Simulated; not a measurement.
# Os4Si4La2, PBE: a self-consistent calculation at fixed positions

Program: an electronic-structure code (development build), plane waves with its own PAW datasets. The cell is strained, with displaced atoms. It was generated, and needn't be a real material.

## Input

Lengths are in Å, energies in eV and positions fractional. Keys for the starting density, mixing and convergence are left out.

```yaml
crystal:
  lattice:
    - [-2.003158, 1.993986, 4.891775]
    - [4.023268, -0.01018, 0.011325]
    - [1.982797, 5.958258, -4.89038]
  atoms:
    - { symbol: Os, position: [0.133773, 0.328302, 0.638619] }
    - { symbol: Os, position: [0.630422, 0.207349, 0.142824] }
    - { symbol: Os, position: [0.410123, 0.776895, 0.876696] }
    - { symbol: Os, position: [0.891017, 0.783252, 0.365969] }
    - { symbol: Si, position: [0.112058, 0.422538, 0.313783] }
    - { symbol: Si, position: [0.624255, 0.46053, 0.798273] }
    - { symbol: Si, position: [0.438411, 0.609369, 0.208485] }
    - { symbol: Si, position: [0.975451, 0.577598, 0.736203] }
    - { symbol: La, position: [0.053349, 0.037295, 0.021565] }
    - { symbol: La, position: [0.505361, 0.98964, 0.508831] }
kpoints:
  mp_grid: { grid: [4, 5, 3], shift: [0.5, 0.5, 0.0] }
magnetization:
  spin_polarized: false
scf:
  occupations: { method: fermi_dirac }
  lower_state_search: "off"
hamiltonian:
  pseudopotentials: { kind: paw }
  xc: pbe
basis:
  ecutwfc: 420
```

## Result

- Free energy: -60581.3691 eV per cell, -6058.1369 eV per atom (its zero depends on the PAW datasets)
- Energy extrapolated to zero smearing: -60581.2626 eV per cell
- Valence electrons: 102
- k-points at the start of the run: 30
- Spin: not polarised

Electrons near each atom are the smooth valence density's integral over a sphere (radii in Å: Os 1.40, Si 1.40, La 1.40). The spheres may overlap, only waves up to 11 Å⁻¹ are summed, and the values aren't ionic charges.

| Atom | Electrons |
|---|---|
| Os 1 | 15.42 |
| Os 2 | 15.23 |
| Os 3 | 15.29 |
| Os 4 | 15.20 |
| Si 5 | 4.33 |
| Si 6 | 4.18 |
| Si 7 | 4.55 |
| Si 8 | 5.14 |
| La 9 | 8.55 |
| La 10 | 8.52 |

Long-wave Fourier components of the smooth valence density, as its integral over the cell times exp(-iG·r), in electrons:

| h k l | d, Å | Re | Im |
|---|---|---|---|
| 0 0 1 | 7.367 | 0.60 | -1.42 |
| 1 0 0 | 5.047 | -1.20 | -1.61 |
| 1 0 -1 | 4.897 | -33.9 | 1.57 |
| 0 1 0 | 3.729 | 6.55 | 1.11 |
| 1 -1 -1 | 3.714 | 9.85 | 1.79 |
| 1 0 1 | 3.684 | 5.94 | -1.38 |
| 0 0 2 | 3.684 | -0.52 | -0.67 |
| 1 -1 0 | 3.535 | -4.95 | 6.93 |
| 0 1 1 | 3.527 | 3.86 | -8.23 |
| 1 0 -2 | 3.514 | 0.46 | -1.90 |
| 0 1 -1 | 3.157 | 4.75 | 5.80 |
| 1 -1 -2 | 3.134 | -3.02 | -5.21 |
| 1 -1 1 | 2.835 | -22.4 | -2.62 |
| 0 1 2 | 2.821 | -21.8 | 4.33 |

This state isn't known to be the ground state.
